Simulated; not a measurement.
# Ga2Cu2As2S4, a composed functional: a self-consistent calculation at fixed positions

Program: an electronic-structure code (development build), plane waves with its own PAW datasets. The cell is a known structure type with other elements put in, then strained and with its atoms displaced. It was generated, and needn't be a real material.

## Input

Lengths are in Å, energies in eV and positions fractional. Keys for the starting density, mixing and convergence are left out.

```yaml
crystal:
  lattice:
    - [3.756727, -0.00076, 0.013149]
    - [1.87997, -7.900292, -0.276214]
    - [-0.020487, -0.208476, -6.063652]
  atoms:
    - { symbol: Ga, position: [0.249885, 0.63023, 0.774625] }
    - { symbol: Ga, position: [0.847413, 0.348007, 0.282599] }
    - { symbol: Cu, position: [0.529602, 0.079959, 0.7671] }
    - { symbol: Cu, position: [0.526839, 0.912064, 0.256712] }
    - { symbol: As, position: [0.274755, 0.527578, 0.14971] }
    - { symbol: As, position: [0.839443, 0.445868, 0.609409] }
    - { symbol: S, position: [0.472086, 0.177779, 0.336044] }
    - { symbol: S, position: [0.674635, 0.834803, 0.83366] }
    - { symbol: S, position: [0.22542, 0.762622, 0.366906] }
    - { symbol: S, position: [0.923552, 0.25313, 0.878255] }
kpoints:
  mp_grid: { grid: [3, 1, 2], shift: [0, 0, 0] }
magnetization:
  spin_polarized: false
scf:
  occupations: { method: fermi_dirac, width: 0.0114 }
hamiltonian:
  pseudopotentials: { kind: paw }
  xc:
    exchange: pbe
    correlation: pbe
    exx: { coeff: 0.453, omega: 0.274 }
basis:
  ecutwfc: 420
```

## Result

The hybrid ran on the mesh above. Its free energy and density were then corrected to a 5×3×3 mesh, by adding the change that a PBE run showed between the two meshes.

- Free energy: -34142.7225 eV per cell, -3414.2722 eV per atom (its zero depends on the PAW datasets)
- Valence electrons: 118
- k-points at the start of the run: 4
- Spin: not polarised

Electrons near each atom are the smooth valence density's integral over a sphere (radii in Å: Ga 1.40, Cu 1.40, As 1.40, S 1.32). The spheres may overlap, only waves up to 11 Å⁻¹ are summed, and the values aren't ionic charges.

| Atom | Electrons |
|---|---|
| Ga 1 | 12.06 |
| Ga 2 | 12.64 |
| Cu 3 | 18.87 |
| Cu 4 | 19.00 |
| As 5 | 14.17 |
| As 6 | 14.39 |
| S 7 | 5.52 |
| S 8 | 5.62 |
| S 9 | 5.62 |
| S 10 | 5.47 |

Long-wave Fourier components of the smooth valence density, as its integral over the cell times exp(-iG·r), in electrons:

| h k l | d, Å | Re | Im |
|---|---|---|---|
| 0 1 0 | 7.886 | -5.38 | -2.67 |
| 0 0 1 | 6.052 | -1.68 | -2.45 |
| 0 1 1 | 4.972 | 7.16 | 5.85 |
| 0 1 -1 | 4.646 | -1.51 | 2.55 |
| 0 2 0 | 3.943 | 20.3 | 4.74 |
| 1 1 0 | 3.655 | -15.7 | 1.41 |
| 1 0 0 | 3.654 | -22.6 | 2.97 |
| 0 2 1 | 3.415 | 34.3 | -8.83 |
| 0 2 -1 | 3.203 | -32.4 | -11.5 |
| 1 0 -1 | 3.160 | -1.83 | -13.7 |
| 1 1 1 | 3.142 | -9.91 | 14.1 |
| 1 1 -1 | 3.116 | 13.8 | 14.8 |
| 1 0 1 | 3.097 | -7.79 | -8.85 |
| 1 2 0 | 3.058 | -40.7 | 7.74 |

This state isn't known to be the ground state.
